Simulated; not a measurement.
# Cd2Au2S4Cs2, BLYP: a self-consistent calculation at fixed positions

Program: an electronic-structure code (development build), plane waves with its own PAW datasets. The cell is a known structure type with other elements put in, at an estimated volume, with no exact symmetry. It was generated, and needn't be a real material.

## Input

Lengths are in Å, energies in eV and positions fractional. Keys for the starting density, mixing and convergence are left out.

```yaml
crystal:
  lattice:
    - [6.92451517, 0.02730304, -0.00419634]
    - [3.43311226, -7.20476574, 0.09374417]
    - [0.00384774, 0.08233168, -6.11473082]
  atoms:
    - { symbol: Cd, position: [0.772364, 0.987241, 0.499059] }
    - { symbol: Cd, position: [0.258424, 0.008146, 0.515416] }
    - { symbol: Au, position: [0.518643, 0.995644, 0.024122] }
    - { symbol: Au, position: [0.994529, 0.987778, 0.007071] }
    - { symbol: S, position: [0.606942, 0.782328, 0.722906] }
    - { symbol: S, position: [0.899202, 0.210519, 0.705948] }
    - { symbol: S, position: [0.38339, 0.22802, 0.288855] }
    - { symbol: S, position: [0.111308, 0.7871, 0.278295] }
    - { symbol: Cs, position: [0.243846, 0.519404, 0.774545] }
    - { symbol: Cs, position: [0.759016, 0.486743, 0.235804] }
kpoints:
  mp_grid: { grid: [3, 3, 3], shift: [0.5, 0.0, 0.5] }
magnetization:
  spin_polarized: false
scf:
  occupations: { method: fermi_dirac }
  lower_state_search: "off"
hamiltonian:
  pseudopotentials: { kind: paw }
  xc: blyp
basis:
  ecutwfc: 420
```

## Result

- Free energy: -57905.1414 eV per cell, -5790.5141 eV per atom (its zero depends on the PAW datasets)
- Energy extrapolated to zero smearing: -57905.1414 eV per cell
- Valence electrons: 120
- k-points at the start of the run: 14
- Spin: not polarised

Electrons near each atom are the smooth valence density's integral over a sphere (radii in Å: Cd 1.40, Au 1.40, S 1.32, Cs 1.40). The spheres may overlap, only waves up to 11 Å⁻¹ are summed, and the values aren't ionic charges.

| Atom | Electrons |
|---|---|
| Cd 1 | 18.65 |
| Cd 2 | 18.66 |
| Au 3 | 17.91 |
| Au 4 | 17.93 |
| S 5 | 5.31 |
| S 6 | 5.31 |
| S 7 | 5.34 |
| S 8 | 5.44 |
| Cs 9 | 6.68 |
| Cs 10 | 6.67 |

Long-wave Fourier components of the smooth valence density, as its integral over the cell times exp(-iG·r), in electrons:

| h k l | d, Å | Re | Im |
|---|---|---|---|
| 0 1 0 | 7.216 | 61.5 | 2.55 |
| 1 0 0 | 6.263 | 2.51 | 1.88 |
| 1 1 0 | 6.224 | 0.10 | 3.22 |
| 0 0 1 | 6.113 | -5.01 | -1.76 |
| 0 1 -1 | 4.727 | -3.50 | 3.04 |
| 0 1 1 | 4.604 | -5.65 | 0.80 |
| 1 0 1 | 4.402 | 0.48 | 3.27 |
| 1 1 -1 | 4.384 | -1.35 | 1.80 |
| 1 0 -1 | 4.347 | -3.01 | 0.71 |
| 1 1 1 | 4.338 | 2.84 | 4.70 |
| 1 -1 0 | 3.966 | 2.87 | 1.40 |
| 1 2 0 | 3.936 | -3.66 | 3.69 |
| 0 2 0 | 3.608 | 51.6 | 3.69 |
| 2 1 0 | 3.462 | 17.7 | 3.94 |

This state isn't known to be the ground state.
